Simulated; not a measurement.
# YMo, ωPBEh: a self-consistent calculation at fixed positions

Program: an electronic-structure code (development build), plane waves with its own PAW datasets. The cell is a known structure type with other elements put in, at an estimated volume. It was generated, and needn't be a real material.

## Input

Lengths are in Å, energies in eV and positions fractional. Keys for the starting density, mixing and convergence are left out.

```yaml
crystal:
  lattice:
    - [0.0, 2.879412, 2.879412]
    - [2.879412, 0.0, 2.879412]
    - [2.879412, 2.879412, 0.0]
  atoms:
    - { symbol: "Y", position: [0.0, 0.0, 0.0] }
    - { symbol: Mo, position: [0.5, 0.5, 0.5], spin: 2.0 }
kpoints:
  mp_grid: { grid: [5, 5, 5], shift: [0, 0, 0] }
magnetization:
  spin_polarized: true
scf:
  occupations: { method: fermi_dirac }
hamiltonian:
  pseudopotentials: { kind: paw }
  xc: wpbeh
basis:
  ecutwfc: 420
```

## Result

- Free energy: -8803.1689 eV per cell, -4401.5844 eV per atom (its zero depends on the PAW datasets)
- Energy extrapolated to zero smearing: -8803.1492 eV per cell
- Valence electrons: 25
- k-points at the start of the run: 10
- Spin: collinear, with every site's spin moment under 0.01 μB

Electrons near each atom are the smooth valence density's integral over a sphere (radii in Å: Y 1.40, Mo 1.40). The spheres may overlap, only waves up to 11 Å⁻¹ are summed, and the values aren't ionic charges.

| Atom | Electrons |
|---|---|
| Y 1 | 9.09 |
| Mo 2 | 12.59 |

Long-wave Fourier components of the smooth valence density, as its integral over the cell times exp(-iG·r), in electrons:

| h k l | d, Å | Re | Im |
|---|---|---|---|
| 0 0 1 | 3.325 | -2.64 | 0.00 |
| 0 1 0 | 3.325 | -2.64 | 0.00 |
| 1 0 0 | 3.325 | -2.64 | 0.00 |
| 1 1 1 | 3.325 | -2.64 | 0.00 |
| 0 1 1 | 2.879 | 12.3 | 0.00 |
| 1 0 1 | 2.879 | 12.3 | 0.00 |
| 1 1 0 | 2.879 | 12.3 | 0.00 |
| 1 2 1 | 2.036 | 7.50 | 0.00 |
| 2 1 1 | 2.036 | 7.50 | 0.00 |
| 0 1 -1 | 2.036 | 7.50 | 0.00 |
| 1 0 -1 | 2.036 | 7.50 | 0.00 |
| 1 1 2 | 2.036 | 7.50 | 0.00 |
| 1 -1 0 | 2.036 | 7.50 | 0.00 |
| 0 1 2 | 1.736 | -1.29 | 0.00 |

A later search on this cell and these settings reached a state 58 meV per atom lower, so the state above isn't the ground state.
